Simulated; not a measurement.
# Cd4B6K4, a composed functional: a self-consistent calculation at fixed positions

Program: an electronic-structure code (development build), plane waves with its own PAW datasets. The cell is a known structure type with other elements put in, then strained and with its atoms displaced. It was generated, and needn't be a real material.

## Input

Lengths are in Å, energies in eV and positions fractional. Keys for the starting density, mixing and convergence are left out.

```yaml
crystal:
  lattice:
    - [6.663152, -0.027167, 0.157843]
    - [-0.028462, 7.1416, -0.044165]
    - [-2.852253, -0.026664, 5.423584]
  atoms:
    - { symbol: Cd, position: [0.334263, 0.119156, 0.08593] }
    - { symbol: Cd, position: [0.671797, 0.614667, 0.454666] }
    - { symbol: Cd, position: [0.6768, 0.871347, 0.93843] }
    - { symbol: Cd, position: [0.337776, 0.38069, 0.574245] }
    - { symbol: B, position: [0.382814, 0.384454, 0.259677] }
    - { symbol: B, position: [0.606591, 0.878911, 0.233015] }
    - { symbol: B, position: [0.603736, 0.609833, 0.750032] }
    - { symbol: B, position: [0.417409, 0.107959, 0.785391] }
    - { symbol: K, position: [0.16455, 0.849331, 0.430941] }
    - { symbol: K, position: [0.828115, 0.345607, 0.082649] }
    - { symbol: K, position: [0.800273, 0.161287, 0.585537] }
    - { symbol: K, position: [0.15936, 0.665357, 0.920514] }
    - { symbol: B, position: [0.987463, 0.014514, 0.997692] }
    - { symbol: B, position: [0.015078, 0.504023, 0.49761] }
kpoints:
  mp_grid: { grid: [3, 3, 4], shift: [0.0, 0.0, 0.0] }
magnetization:
  spin_polarized: false
scf:
  occupations: { method: fermi_dirac }
  lower_state_search: "off"
hamiltonian:
  pseudopotentials: { kind: paw }
  xc:
    exchange: { pbe: { weight: 1.0, kappa: 0.551, mu: 0.2434 } }
    correlation: lda
basis:
  ecutwfc: 420
```

## Result

- Free energy: -40457.3312 eV per cell, -2889.8094 eV per atom (its zero depends on the PAW datasets)
- Energy extrapolated to zero smearing: -40457.1930 eV per cell
- Valence electrons: 134
- k-points at the start of the run: 19
- Spin: not polarised

Electrons near each atom are the smooth valence density's integral over a sphere (radii in Å: Cd 1.40, B 1.15, K 1.40). The spheres may overlap, only waves up to 11 Å⁻¹ are summed, and the values aren't ionic charges.

| Atom | Electrons |
|---|---|
| Cd 1 | 19.21 |
| Cd 2 | 19.16 |
| Cd 3 | 19.32 |
| Cd 4 | 19.23 |
| B 5 | 2.67 |
| B 6 | 2.61 |
| B 7 | 2.73 |
| B 8 | 2.56 |
| K 9 | 7.97 |
| K 10 | 8.00 |
| K 11 | 7.99 |
| K 12 | 7.97 |
| B 13 | 2.57 |
| B 14 | 2.53 |

Long-wave Fourier components of the smooth valence density, as its integral over the cell times exp(-iG·r), in electrons:

| h k l | d, Å | Re | Im |
|---|---|---|---|
| 0 1 0 | 7.141 | -0.86 | 0.30 |
| 1 0 0 | 5.970 | -24.1 | 2.22 |
| 0 0 1 | 5.489 | -0.70 | 1.06 |
| 1 0 -1 | 5.414 | 5.00 | 1.12 |
| 1 -1 0 | 4.610 | 23.8 | -3.26 |
| 1 1 0 | 4.551 | -23.0 | 1.73 |
| 0 1 -1 | 4.380 | 37.9 | 4.24 |
| 0 1 1 | 4.325 | 32.8 | -2.41 |
| 1 1 -1 | 4.316 | -4.85 | -2.23 |
| 1 -1 -1 | 4.312 | -2.92 | 0.76 |
| 0 2 0 | 3.571 | -1.44 | 0.37 |
| 1 0 1 | 3.364 | -0.96 | -0.28 |
| 2 0 -1 | 3.312 | -1.77 | 2.39 |
| 1 -2 0 | 3.082 | -3.66 | -1.88 |

This state isn't known to be the ground state.
